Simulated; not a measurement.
# Bi2O9NaNb2, PBE: a self-consistent calculation at fixed positions

Program: an electronic-structure code (development build), plane waves with its own PAW datasets. The cell is a known structure type with other elements put in, then strained and with its atoms displaced. It was generated, and needn't be a real material.

## Input

Lengths are in Å, energies in eV and positions fractional. Keys for the starting density, mixing and convergence are left out.

```yaml
crystal:
  lattice:
    - [-2.69261, 2.699481, 0.000136]
    - [2.639616, -0.052256, 12.515597]
    - [2.695516, 2.702381, -0.023289]
  atoms:
    - { symbol: Bi, position: [0.200273, 0.405036, 0.801976] }
    - { symbol: Bi, position: [0.810086, 0.593747, 0.202797] }
    - { symbol: O, position: [0.245971, 0.499141, 0.24623] }
    - { symbol: O, position: [0.503748, 0.999101, 0.505355] }
    - { symbol: Na, position: [0.98763, 0.998756, 0.003393] }
    - { symbol: O, position: [0.093527, 0.179239, 0.405074] }
    - { symbol: O, position: [0.411765, 0.820567, 0.107458] }
    - { symbol: Nb, position: [0.421389, 0.823743, 0.596091] }
    - { symbol: Nb, position: [0.578116, 0.178025, 0.413013] }
    - { symbol: O, position: [0.334226, 0.648982, 0.671801] }
    - { symbol: O, position: [0.673784, 0.352472, 0.31292] }
    - { symbol: O, position: [0.914386, 0.828129, 0.593809] }
    - { symbol: O, position: [0.579514, 0.176477, 0.916271] }
    - { symbol: O, position: [0.753658, 0.499119, 0.756028] }
kpoints:
  mp_grid: { grid: [5, 2, 5], shift: [0.0, 0.0, 0.0] }
magnetization:
  spin_polarized: false
scf:
  occupations: { method: fermi_dirac }
  lower_state_search: "off"
hamiltonian:
  pseudopotentials: { kind: paw }
  xc: pbe
basis:
  ecutwfc: 420
```

## Result

- Free energy: -40493.8051 eV per cell, -2892.4146 eV per atom (its zero depends on the PAW datasets)
- Energy extrapolated to zero smearing: -40493.7239 eV per cell
- Valence electrons: 119
- k-points at the start of the run: 26
- Spin: not polarised

Electrons near each atom are the smooth valence density's integral over a sphere (radii in Å: Bi 1.40, O 0.95, Na 1.40, Nb 1.40). The spheres may overlap, only waves up to 11 Å⁻¹ are summed, and the values aren't ionic charges.

| Atom | Electrons |
|---|---|
| Bi 1 | 12.69 |
| Bi 2 | 12.69 |
| O 3 | 5.73 |
| O 4 | 5.59 |
| Na 5 | 8.19 |
| O 6 | 5.82 |
| O 7 | 5.82 |
| Nb 8 | 12.16 |
| Nb 9 | 12.15 |
| O 10 | 5.52 |
| O 11 | 5.52 |
| O 12 | 5.82 |
| O 13 | 5.82 |
| O 14 | 5.72 |

Long-wave Fourier components of the smooth valence density, as its integral over the cell times exp(-iG·r), in electrons:

| h k l | d, Å | Re | Im |
|---|---|---|---|
| 0 1 0 | 12.527 | -6.44 | -0.15 |
| 0 2 0 | 6.263 | 4.40 | 0.75 |
| 0 3 0 | 4.176 | -21.2 | 0.73 |
| 0 0 1 | 3.780 | -9.74 | -0.55 |
| 1 0 0 | 3.769 | -10.6 | 0.12 |
| 1 -1 0 | 3.769 | -10.5 | 0.31 |
| 0 1 1 | 3.766 | -11.6 | -0.16 |
| 0 1 -1 | 3.487 | -1.22 | -0.88 |
| 1 1 0 | 3.469 | -2.66 | 0.88 |
| 1 -2 0 | 3.468 | 1.62 | 1.01 |
| 0 2 1 | 3.455 | -0.71 | 0.51 |
| 0 4 0 | 3.132 | -7.35 | 0.73 |
| 0 2 -1 | 3.054 | 24.2 | -0.25 |
| 1 2 0 | 3.034 | 24.0 | 1.39 |

This state isn't known to be the ground state.
